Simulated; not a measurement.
# CsF6Bi, a composed functional: a self-consistent calculation at fixed positions

Program: an electronic-structure code (development build), plane waves with its own PAW datasets. The cell is strained, with displaced atoms. It was generated, and needn't be a real material.

## Input

Lengths are in Å, energies in eV and positions fractional. Keys for the starting density, mixing and convergence are left out.

```yaml
crystal:
  lattice:
    - [3.893027, 2.256289, 2.709883]
    - [-3.869192, 2.232298, 2.69553]
    - [-0.00886, -4.496526, 2.709288]
  atoms:
    - { symbol: Cs, position: [0.504152, 0.507943, 0.503447] }
    - { symbol: F, position: [0.719393, 0.796867, 0.096735] }
    - { symbol: F, position: [0.10232, 0.723598, 0.793891] }
    - { symbol: F, position: [0.792406, 0.106839, 0.709234] }
    - { symbol: F, position: [0.293411, 0.206278, 0.905065] }
    - { symbol: F, position: [0.898468, 0.297949, 0.193257] }
    - { symbol: F, position: [0.216972, 0.901371, 0.278226] }
    - { symbol: Bi, position: [0.996779, 0.985896, 0.985357] }
kpoints:
  mp_grid: { grid: [2, 2, 2], shift: [0, 0, 0] }
magnetization:
  spin_polarized: false
scf:
  occupations: { method: fermi_dirac, width: 0.0592 }
hamiltonian:
  pseudopotentials: { kind: paw }
  xc:
    exchange: hjs_pbesol
    correlation: pbesol
    exx: { coeff: 0.159, omega: 0.3 }
basis:
  ecutwfc: 420
```

## Result

The hybrid ran on the mesh above. Its free energy and density were then corrected to a 4×4×4 mesh, by adding the change that a PBEsol run showed between the two meshes.

- Free energy: -22683.3615 eV per cell, -2835.4202 eV per atom (its zero depends on the PAW datasets)
- Valence electrons: 66
- k-points at the start of the run: 8
- Spin: not polarised

Electrons near each atom are the smooth valence density's integral over a sphere (radii in Å: Cs 1.40, F 0.96, Bi 1.40). The spheres may overlap, only waves up to 11 Å⁻¹ are summed, and the values aren't ionic charges.

| Atom | Electrons |
|---|---|
| Cs 1 | 6.69 |
| F 2 | 6.80 |
| F 3 | 6.86 |
| F 4 | 6.77 |
| F 5 | 6.75 |
| F 6 | 6.72 |
| F 7 | 6.76 |
| Bi 8 | 14.21 |

Long-wave Fourier components of the smooth valence density, as the integral over the cell of the density times exp(-iG·r), in electrons:

| h k l | d, Å | Re | Im |
|---|---|---|---|
| 1 0 0 | 5.193 | 15.8 | 0.38 |
| 0 0 1 | 5.190 | 17.3 | 1.10 |
| 0 1 0 | 5.160 | 16.4 | 1.09 |
| 1 0 -1 | 3.900 | 12.1 | -0.95 |
| 1 -1 0 | 3.881 | 10.4 | -1.44 |
| 0 1 -1 | 3.879 | 11.3 | -0.71 |
| 1 0 1 | 3.478 | 14.7 | 0.81 |
| 0 1 1 | 3.473 | 14.8 | 1.50 |
| 1 1 0 | 3.473 | 14.6 | 0.38 |
| 1 -1 -1 | 3.112 | 11.0 | -2.30 |
| 1 1 -1 | 3.110 | 11.3 | -0.95 |
| 1 -1 1 | 3.105 | 10.9 | -0.08 |
| 1 1 1 | 2.705 | -19.5 | 2.42 |
| 2 0 0 | 2.596 | -6.29 | 1.38 |

This state isn't known to be the ground state.
